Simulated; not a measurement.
# SnLuPd2, a composed functional: a self-consistent calculation at fixed positions

Program: an electronic-structure code (development build), plane waves with its own PAW datasets. The cell matches entry 1522423 of the Crystallography Open Database, at 0.994 times its volume per atom.

## Input

Lengths are in Å, energies in eV and positions fractional. Keys for the starting density, mixing and convergence are left out.

```yaml
crystal:
  lattice:
    - [0.0, 3.316336, 3.316336]
    - [3.316336, 0.0, 3.316336]
    - [3.316336, 3.316336, 0.0]
  atoms:
    - { symbol: Sn, position: [0.5, 0.5, 0.5] }
    - { symbol: Lu, position: [0.0, 0.0, 0.0] }
    - { symbol: Pd, position: [0.25, 0.25, 0.25] }
    - { symbol: Pd, position: [0.75, 0.75, 0.75] }
kpoints:
  mp_grid: { grid: [3, 3, 3], shift: [0, 0, 0] }
magnetization:
  spin_polarized: false
scf:
  occupations: { method: gaussian, width: 0.0107 }
hamiltonian:
  pseudopotentials: { kind: paw }
  xc:
    exchange: pbe
    correlation: pbe
    exx: { coeff: 0.412, omega: 0.333 }
basis:
  ecutwfc: 420
```

## Result

The hybrid ran on the mesh above. Its free energy and density were then corrected to a 5×5×5 mesh, by adding the change that a PBE run showed between the two meshes.

- Free energy: -34721.3892 eV per cell, -8680.3473 eV per atom (its zero depends on the PAW datasets)
- Valence electrons: 75
- k-points at the start of the run: 4
- Spin: not polarised

Electrons near each atom are the smooth valence density's integral over a sphere (radii in Å: Sn 1.40, Lu 1.40, Pd 1.40). The spheres may overlap, only waves up to 11 Å⁻¹ are summed, and the values aren't ionic charges.

| Atom | Electrons |
|---|---|
| Sn 1 | 12.36 |
| Lu 2 | 22.91 |
| Pd 3 | 17.46 |
| Pd 4 | 17.46 |

Long-wave Fourier components of the smooth valence density, as its integral over the cell times exp(-iG·r), in electrons:

| h k l | d, Å | Re | Im |
|---|---|---|---|
| 0 0 1 | 3.829 | 9.58 | 0.00 |
| 0 1 0 | 3.829 | 9.58 | 0.00 |
| 1 0 0 | 3.829 | 9.58 | 0.00 |
| 1 1 1 | 3.829 | 9.58 | 0.00 |
| 0 1 1 | 3.316 | 1.74 | 0.00 |
| 1 0 1 | 3.316 | 1.74 | 0.00 |
| 1 1 0 | 3.316 | 1.74 | 0.00 |
| 0 1 -1 | 2.345 | 39.2 | 0.00 |
| 1 0 -1 | 2.345 | 39.2 | 0.00 |
| 1 1 2 | 2.345 | 39.2 | 0.00 |
| 1 2 1 | 2.345 | 39.2 | 0.00 |
| 1 -1 0 | 2.345 | 39.2 | 0.00 |
| 2 1 1 | 2.345 | 39.2 | 0.00 |
| 0 1 2 | 2.000 | 7.36 | 0.00 |

This state isn't known to be the ground state.
